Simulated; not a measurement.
# Cl8Pb2, PBE: a self-consistent calculation at fixed positions

Program: an electronic-structure code (development build), plane waves with its own PAW datasets. The cell is a crystal's, with a point defect. It was generated, and needn't be a real material.

## Input

Lengths are in Å, energies in eV and positions fractional. Keys for the starting density, mixing and convergence are left out.

```yaml
crystal:
  lattice:
    - [-0.010592, 5.386317, -0.00105]
    - [2.677017, -2.699483, 5.396895]
    - [7.906348, 2.678647, -5.406062]
  atoms:
    - { symbol: Cl, position: [0.280416, 0.754114, 0.731348] }
    - { symbol: Pb, position: [0.74335, 0.258956, 0.240634] }
    - { symbol: Cl, position: [0.875773, 0.4166, 0.666754] }
    - { symbol: Cl, position: [0.142378, 0.068679, 0.808693] }
    - { symbol: Cl, position: [0.117892, 0.592664, 0.311214] }
    - { symbol: Cl, position: [0.868579, 0.929888, 0.188047] }
    - { symbol: Pb, position: [0.376283, 0.676346, 0.937927] }
    - { symbol: Cl, position: [0.641226, 0.841096, 0.56012] }
    - { symbol: Cl, position: [0.619014, 0.332418, 0.061603] }
    - { symbol: Cl, position: [0.360501, 0.181508, 0.443927] }
kpoints:
  mp_grid: { grid: [4, 3, 2], shift: [0.0, 0.0, 0.5] }
magnetization:
  spin_polarized: false
scf:
  occupations: { method: fermi_dirac }
  lower_state_search: "off"
hamiltonian:
  pseudopotentials: { kind: paw }
  xc: pbe
basis:
  ecutwfc: 420
```

## Result

- Free energy: -32449.7141 eV per cell, -3244.9714 eV per atom (its zero depends on the PAW datasets)
- Energy extrapolated to zero smearing: -32449.5813 eV per cell
- Valence electrons: 84
- k-points at the start of the run: 12
- Spin: not polarised

Electrons near each atom are the smooth valence density's integral over a sphere (radii in Å: Cl 1.28, Pb 1.40). The spheres may overlap, only waves up to 11 Å⁻¹ are summed, and the values aren't ionic charges.

| Atom | Electrons |
|---|---|
| Cl 1 | 6.22 |
| Pb 2 | 12.16 |
| Cl 3 | 6.05 |
| Cl 4 | 6.10 |
| Cl 5 | 6.16 |
| Cl 6 | 6.17 |
| Pb 7 | 11.77 |
| Cl 8 | 6.08 |
| Cl 9 | 6.26 |
| Cl 10 | 6.12 |

Long-wave Fourier components of the smooth valence density, as the integral over the cell of the density times exp(-iG·r), in electrons:

| h k l | d, Å | Re | Im |
|---|---|---|---|
| 0 0 1 | 9.489 | 4.60 | -4.08 |
| 0 1 0 | 5.963 | -2.17 | -0.84 |
| 0 1 -1 | 5.399 | 11.5 | 3.43 |
| 1 -1 1 | 4.821 | -4.55 | 8.85 |
| 1 0 0 | 4.819 | -4.68 | 1.62 |
| 0 1 1 | 4.759 | -18.5 | 4.17 |
| 0 0 2 | 4.744 | -10.6 | -0.13 |
| 1 -1 0 | 4.695 | -16.3 | 3.75 |
| 1 0 1 | 4.680 | 12.5 | -5.07 |
| 1 0 -1 | 3.994 | -19.9 | -0.30 |
| 0 1 -2 | 3.993 | 2.13 | 7.72 |
| 1 -1 2 | 3.987 | 10.4 | 5.15 |
| 1 -1 -1 | 3.782 | 4.62 | -0.21 |
| 1 0 2 | 3.767 | 2.65 | -8.90 |

This state isn't known to be the ground state.
